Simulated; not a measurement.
# Ba2Ag2Pb2, a composed functional: a self-consistent calculation at fixed positions

Program: an electronic-structure code (development build), plane waves with its own PAW datasets. The cell is a known structure type with other elements put in, then strained and with its atoms displaced. It was generated, and needn't be a real material.

## Input

Lengths are in Å, energies in eV and positions fractional. Keys for the starting density, mixing and convergence are left out.

```yaml
crystal:
  lattice:
    - [4.938558, -0.009576, 0.017706]
    - [-2.477572, 4.303315, -0.023174]
    - [0.032691, -0.030532, 8.986692]
  atoms:
    - { symbol: Ba, position: [0.987131, 0.998148, 0.997975] }
    - { symbol: Ba, position: [0.989322, 0.985644, 0.50866] }
    - { symbol: Ag, position: [0.336203, 0.66346, 0.251638] }
    - { symbol: Ag, position: [0.670721, 0.327675, 0.748628] }
    - { symbol: Pb, position: [0.344868, 0.667418, 0.754891] }
    - { symbol: Pb, position: [0.664549, 0.331062, 0.256874] }
kpoints:
  mp_grid: { grid: [3, 3, 1], shift: [0, 0, 0] }
magnetization:
  spin_polarized: false
scf:
  occupations: { method: fermi_dirac }
hamiltonian:
  pseudopotentials: { kind: paw }
  xc: { exchange: pbe, correlation: pbe, exx: { coeff: 0.085 } }
basis:
  ecutwfc: 420
```

## Result

The hybrid ran on the mesh above. Its free energy and density were then corrected to a 4×4×2 mesh, by adding the change that a PBE run showed between the two meshes.

- Free energy: -50899.9588 eV per cell, -8483.3265 eV per atom (its zero depends on the PAW datasets)
- Valence electrons: 86
- k-points at the start of the run: 5
- Spin: not polarised

Electrons near each atom are the smooth valence density's integral over a sphere (radii in Å: Ba 1.40, Ag 1.40, Pb 1.40). The spheres may overlap, only waves up to 11 Å⁻¹ are summed, and the values aren't ionic charges.

| Atom | Electrons |
|---|---|
| Ba 1 | 7.36 |
| Ba 2 | 7.36 |
| Ag 3 | 18.07 |
| Ag 4 | 18.08 |
| Pb 5 | 12.15 |
| Pb 6 | 12.13 |

Long-wave Fourier components of the smooth valence density, as its integral over the cell times exp(-iG·r), in electrons:

| h k l | d, Å | Re | Im |
|---|---|---|---|
| 0 0 1 | 8.986 | -0.49 | 0.58 |
| 0 0 2 | 4.493 | -40.4 | 1.09 |
| 0 1 0 | 4.298 | -14.0 | 0.11 |
| 1 -1 0 | 4.289 | -14.0 | 1.38 |
| 1 0 0 | 4.275 | -15.0 | 1.47 |
| 0 1 -1 | 3.888 | -9.01 | -0.76 |
| 1 -1 1 | 3.885 | 8.93 | 0.69 |
| 0 1 1 | 3.868 | 9.45 | 1.17 |
| 1 0 1 | 3.865 | -9.53 | -0.09 |
| 1 -1 -1 | 3.857 | -8.51 | 1.40 |
| 1 0 -1 | 3.856 | 9.90 | -0.92 |
| 1 -1 2 | 3.118 | 27.5 | -1.62 |
| 0 1 -2 | 3.116 | 27.9 | 1.64 |
| 1 0 2 | 3.102 | 28.5 | -0.93 |

This state isn't known to be the ground state.
